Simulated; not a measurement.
# Ga2Mn6C2, r2SCAN: a self-consistent calculation at fixed positions

Program: an electronic-structure code (development build), plane waves with its own PAW datasets. The cell is strained, with displaced atoms. It was generated, and needn't be a real material.

## Input

Lengths are in Å, energies in eV and positions fractional. Keys for the starting density, mixing and convergence are left out.

```yaml
crystal:
  lattice:
    - [7.739969, -0.000217, -0.000543]
    - [-0.000108, 3.861522, 0.004245]
    - [-0.000271, 0.004245, 3.869082]
  atoms:
    - { symbol: Ga, position: [0.003032, 0.025629, 0.982062] }
    - { symbol: Ga, position: [0.500238, 0.007619, 0.010922] }
    - { symbol: Mn, position: [0.004985, 0.478656, 0.496737] }
    - { symbol: Mn, position: [0.48383, 0.518179, 0.499481] }
    - { symbol: Mn, position: [0.261317, 0.002781, 0.47278] }
    - { symbol: Mn, position: [0.761414, 0.997174, 0.488546] }
    - { symbol: Mn, position: [0.254831, 0.514056, 0.98973] }
    - { symbol: Mn, position: [0.743793, 0.52506, 0.002934] }
    - { symbol: C, position: [0.248603, 0.502361, 0.540025] }
    - { symbol: C, position: [0.751444, 0.480342, 0.520552] }
kpoints:
  mp_grid: { grid: [3, 5, 5], shift: [0.5, 0.0, 0.5] }
magnetization:
  spin_polarized: false
scf:
  occupations: { method: gaussian, width: 0.0296 }
  lower_state_search: "off"
hamiltonian:
  pseudopotentials: { kind: paw }
  xc: r2scan
basis:
  ecutwfc: 500
```

## Result

- Free energy: -31504.0691 eV per cell, -3150.4069 eV per atom (its zero depends on the PAW datasets)
- Energy extrapolated to zero smearing: -31504.0662 eV per cell
- Valence electrons: 124
- k-points at the start of the run: 38
- Spin: not polarised

Electrons near each atom are the smooth valence density's integral over a sphere (radii in Å: Ga 1.40, Mn 1.40, C 1.06). The spheres may overlap, only waves up to 11 Å⁻¹ are summed, and the values aren't ionic charges.

| Atom | Electrons |
|---|---|
| Ga 1 | 12.18 |
| Ga 2 | 12.22 |
| Mn 3 | 15.12 |
| Mn 4 | 15.16 |
| Mn 5 | 15.12 |
| Mn 6 | 15.10 |
| Mn 7 | 15.28 |
| Mn 8 | 15.07 |
| C 9 | 4.51 |
| C 10 | 4.24 |

Long-wave Fourier components of the smooth valence density, as its integral over the cell times exp(-iG·r), in electrons:

| h k l | d, Å | Re | Im |
|---|---|---|---|
| 1 0 0 | 7.740 | -0.84 | -2.09 |
| 2 0 0 | 3.870 | -9.02 | 4.47 |
| 0 0 1 | 3.869 | -8.84 | -1.08 |
| 0 1 0 | 3.861 | -8.80 | 0.24 |
| 1 0 -1 | 3.461 | -1.12 | -0.48 |
| 1 0 1 | 3.461 | -0.79 | 2.83 |
| 1 -1 0 | 3.455 | 1.35 | 5.46 |
| 1 1 0 | 3.455 | -0.15 | -2.52 |
| 2 0 -1 | 2.736 | 1.32 | -5.92 |
| 0 1 1 | 2.736 | 1.87 | -2.04 |
| 2 0 1 | 2.736 | 1.97 | -3.50 |
| 2 -1 0 | 2.734 | 2.40 | 5.43 |
| 2 1 0 | 2.733 | 1.82 | -2.96 |
| 0 1 -1 | 2.730 | 1.68 | 4.16 |

This state isn't known to be the ground state.
